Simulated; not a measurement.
# Mg2Dy4Si4, PBE: a self-consistent calculation at fixed positions

Program: an electronic-structure code (development build), plane waves with its own PAW datasets. The cell is strained, with displaced atoms. It was generated, and needn't be a real material.

## Input

Lengths are in Å, energies in eV and positions fractional. Keys for the starting density, mixing and convergence are left out.

```yaml
crystal:
  lattice:
    - [6.822516, -0.088593, 0.091313]
    - [-0.088593, 7.222552, -0.001191]
    - [0.053606, -0.000699, 4.27231]
  atoms:
    - { symbol: Mg, position: [0.986333, 0.993731, 0.987413] }
    - { symbol: Mg, position: [0.495626, 0.50358, 0.992862] }
    - { symbol: Dy, position: [0.179446, 0.683015, 0.502215] }
    - { symbol: Dy, position: [0.317722, 0.170409, 0.482939] }
    - { symbol: Dy, position: [0.807703, 0.312939, 0.526469] }
    - { symbol: Dy, position: [0.681378, 0.830707, 0.498738] }
    - { symbol: Si, position: [0.391304, 0.885169, 0.000348] }
    - { symbol: Si, position: [0.122527, 0.38705, 0.004077] }
    - { symbol: Si, position: [0.630289, 0.125708, 0.986176] }
    - { symbol: Si, position: [0.869742, 0.612604, 0.022611] }
kpoints:
  mp_grid: { grid: [3, 3, 4], shift: [0.5, 0.0, 0.5] }
magnetization:
  spin_polarized: false
scf:
  occupations: { method: fermi_dirac }
  lower_state_search: "off"
hamiltonian:
  pseudopotentials: { kind: paw }
  xc: pbe
basis:
  ecutwfc: 420
```

## Result

- Free energy: -48803.6897 eV per cell, -4880.3690 eV per atom (its zero depends on the PAW datasets)
- Energy extrapolated to zero smearing: -48802.1621 eV per cell
- Valence electrons: 116
- k-points at the start of the run: 18
- Spin: not polarised

Electrons near each atom are the smooth valence density's integral over a sphere (radii in Å: Mg 1.40, Dy 1.40, Si 1.40). The spheres may overlap, only waves up to 11 Å⁻¹ are summed, and the values aren't ionic charges.

| Atom | Electrons |
|---|---|
| Mg 1 | 9.04 |
| Mg 2 | 9.06 |
| Dy 3 | 17.93 |
| Dy 4 | 17.93 |
| Dy 5 | 17.99 |
| Dy 6 | 17.97 |
| Si 7 | 3.45 |
| Si 8 | 3.40 |
| Si 9 | 3.55 |
| Si 10 | 3.42 |

Long-wave Fourier components of the smooth valence density, as its integral over the cell times exp(-iG·r), in electrons:

| h k l | d, Å | Re | Im |
|---|---|---|---|
| 0 1 0 | 7.221 | 2.91 | 0.16 |
| 1 0 0 | 6.819 | -1.06 | 1.51 |
| 1 -1 0 | 5.021 | -1.85 | 0.23 |
| 1 1 0 | 4.896 | 1.38 | 2.23 |
| 0 0 1 | 4.271 | -36.7 | 1.85 |
| 0 1 1 | 3.676 | -1.62 | -0.87 |
| 0 1 -1 | 3.676 | -3.64 | 1.50 |
| 1 0 1 | 3.663 | -2.83 | 1.91 |
| 0 2 0 | 3.610 | -18.6 | -0.15 |
| 1 0 -1 | 3.578 | 3.88 | -1.20 |
| 2 0 0 | 3.410 | -22.0 | 0.03 |
| 1 -1 1 | 3.284 | 21.3 | -1.17 |
| 1 1 1 | 3.249 | 21.2 | 4.21 |
| 1 -2 0 | 3.225 | 33.3 | -0.11 |

This state isn't known to be the ground state.
